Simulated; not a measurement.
# FeS2Li, PBE with spin-orbit coupling: a self-consistent calculation at fixed positions

Program: an electronic-structure code (development build), plane waves with its own PAW datasets. The cell is a known structure type with other elements put in, at an estimated volume. It was generated, and needn't be a real material.

## Input

Lengths are in Å, energies in eV and positions fractional. Keys for the starting density, mixing and convergence are left out.

```yaml
crystal:
  lattice:
    - [3.357179, 0.0, 0.0]
    - [-1.67859, 2.907405, 0.0]
    - [0.0, 0.0, 5.614082]
  atoms:
    - { symbol: Fe, position: [0.0, 0.0, 0.0], spin: 4, spin_axis: [0.0, 0.0, 1.0] }
    - { symbol: S, position: [0.3333, 0.6667, 0.25] }
    - { symbol: S, position: [0.6667, 0.3333, 0.75] }
    - { symbol: Li, position: [0.0, 0.0, 0.5] }
kpoints:
  mp_grid: { grid: [6, 6, 3], shift: [0.0, 0.0, 0.5] }
magnetization:
  noncollinear: true
  spin_orbit: true
scf:
  occupations: { method: fermi_dirac }
hamiltonian:
  pseudopotentials: { kind: paw_fr }
  xc: pbe
basis:
  ecutwfc: 420
```

## Result

- Free energy: -6491.9788 eV per cell, -1622.9947 eV per atom (its zero depends on the PAW datasets)
- Energy extrapolated to zero smearing: -6491.9108 eV per cell
- Valence electrons: 31
- k-points at the start of the run: 34
- Spin: spinor wavefunctions
- Total spin moment of the cell: about (0.0, 0.0, 1.4) μB

Electrons near each atom are the smooth valence density's integral over a sphere (radii in Å: Fe 1.40, S 1.32, Li 1.40). The spheres may overlap, only waves up to 11 Å⁻¹ are summed, and the values aren't ionic charges. The spin moments are the program's own, under a smooth weight round each atom that overlaps its neighbours', so an atom can show some of a neighbour's spin and they needn't add up to the total.

| Atom | Electrons | Spin moment (x, y, z), μB |
|---|---|---|
| Fe 1 | 15.76 | 0.00, 0.00, 1.34 |
| S 2 | 5.41 | 0.00, 0.00, 0.01 |
| S 3 | 5.41 | 0.00, 0.00, 0.01 |
| Li 4 | 3.33 | 0.00, 0.00, 0.00 |

Long-wave Fourier components of the smooth valence density, as its integral over the cell times exp(-iG·r), in electrons:

| h k l | d, Å | Re | Im |
|---|---|---|---|
| 0 0 1 | 5.614 | 11.8 | 0.00 |
| 0 1 0 | 2.907 | 10.6 | 0.00 |
| 1 0 0 | 2.907 | 10.6 | 0.00 |
| 1 -1 0 | 2.907 | 10.6 | 0.00 |
| 0 0 2 | 2.807 | 8.09 | 0.00 |
| 0 1 1 | 2.582 | 12.0 | 0.00 |
| 0 1 -1 | 2.582 | 5.30 | 0.00 |
| 1 0 1 | 2.582 | 5.30 | 0.00 |
| 1 0 -1 | 2.582 | 12.0 | 0.00 |
| 1 -1 1 | 2.582 | 12.0 | 0.00 |
| 1 -1 -1 | 2.582 | 5.30 | 0.00 |
| 0 1 2 | 2.019 | 10.7 | 0.00 |
| 0 1 -2 | 2.019 | 10.8 | 0.00 |
| 1 0 2 | 2.019 | 10.8 | 0.00 |

This state isn't known to be the ground state.
